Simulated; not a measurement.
# K4, a composed functional: a self-consistent calculation at fixed positions

Program: an electronic-structure code (development build), plane waves with its own PAW datasets. The cell is a known structure type with other elements put in, at an estimated volume, with no exact symmetry. It was generated, and needn't be a real material.

## Input

Lengths are in Å, energies in eV and positions fractional. Keys for the starting density, mixing and convergence are left out.

```yaml
crystal:
  lattice:
    - [-2.72667518, 2.72666508, 5.45331805]
    - [2.72663076, -2.72662268, 5.45327464]
    - [2.72664388, 2.72663479, 0.0]
  atoms:
    - { symbol: K, position: [0.048198, 0.005753, 0.964045] }
    - { symbol: K, position: [0.042044, 0.465559, 0.58579] }
    - { symbol: K, position: [0.549543, 0.990474, 0.536189] }
    - { symbol: K, position: [0.558192, 0.521606, 0.047689] }
kpoints:
  mp_grid: { grid: [3, 3, 5], shift: [0.5, 0.5, 0.5] }
magnetization:
  spin_polarized: false
scf:
  occupations: { method: fermi_dirac }
  lower_state_search: "off"
hamiltonian:
  pseudopotentials: { kind: paw }
  xc: { exchange: { b88: 0.17, rpbe: 0.83 }, correlation: pbe }
basis:
  ecutwfc: 420
```

## Result

- Free energy: -6166.1881 eV per cell, -1541.5470 eV per atom (its zero depends on the PAW datasets)
- Energy extrapolated to zero smearing: -6166.1347 eV per cell
- Valence electrons: 36
- k-points at the start of the run: 23
- Spin: not polarised

Electrons near each atom are the smooth valence density's integral over a sphere (radii in Å: K 1.40). The spheres may overlap, only waves up to 11 Å⁻¹ are summed, and the values aren't ionic charges.

| Atom | Electrons |
|---|---|
| K 1 | 7.87 |
| K 2 | 7.87 |
| K 3 | 7.87 |
| K 4 | 7.87 |

Long-wave Fourier components of the smooth valence density, as its integral over the cell times exp(-iG·r), in electrons:

| h k l | d, Å | Re | Im |
|---|---|---|---|
| 1 0 0 | 6.297 | 0.25 | 0.79 |
| 0 1 0 | 6.297 | 0.23 | -0.42 |
| 1 1 0 | 5.453 | -1.04 | -3.66 |
| 1 -1 0 | 3.856 | 0.71 | 1.97 |
| 0 0 1 | 3.856 | 0.58 | 3.96 |
| 2 1 0 | 3.288 | 0.25 | -0.33 |
| 1 0 -1 | 3.288 | -0.54 | -4.28 |
| 1 0 1 | 3.288 | 2.01 | 4.02 |
| 0 1 1 | 3.288 | 0.20 | 2.48 |
| 1 2 0 | 3.288 | 0.70 | 3.15 |
| 0 1 -1 | 3.288 | -1.36 | -0.10 |
| 2 0 0 | 3.148 | 16.9 | -12.1 |
| 1 1 -1 | 3.148 | 19.3 | -1.50 |
| 1 1 1 | 3.148 | 17.7 | -9.60 |

This state isn't known to be the ground state.
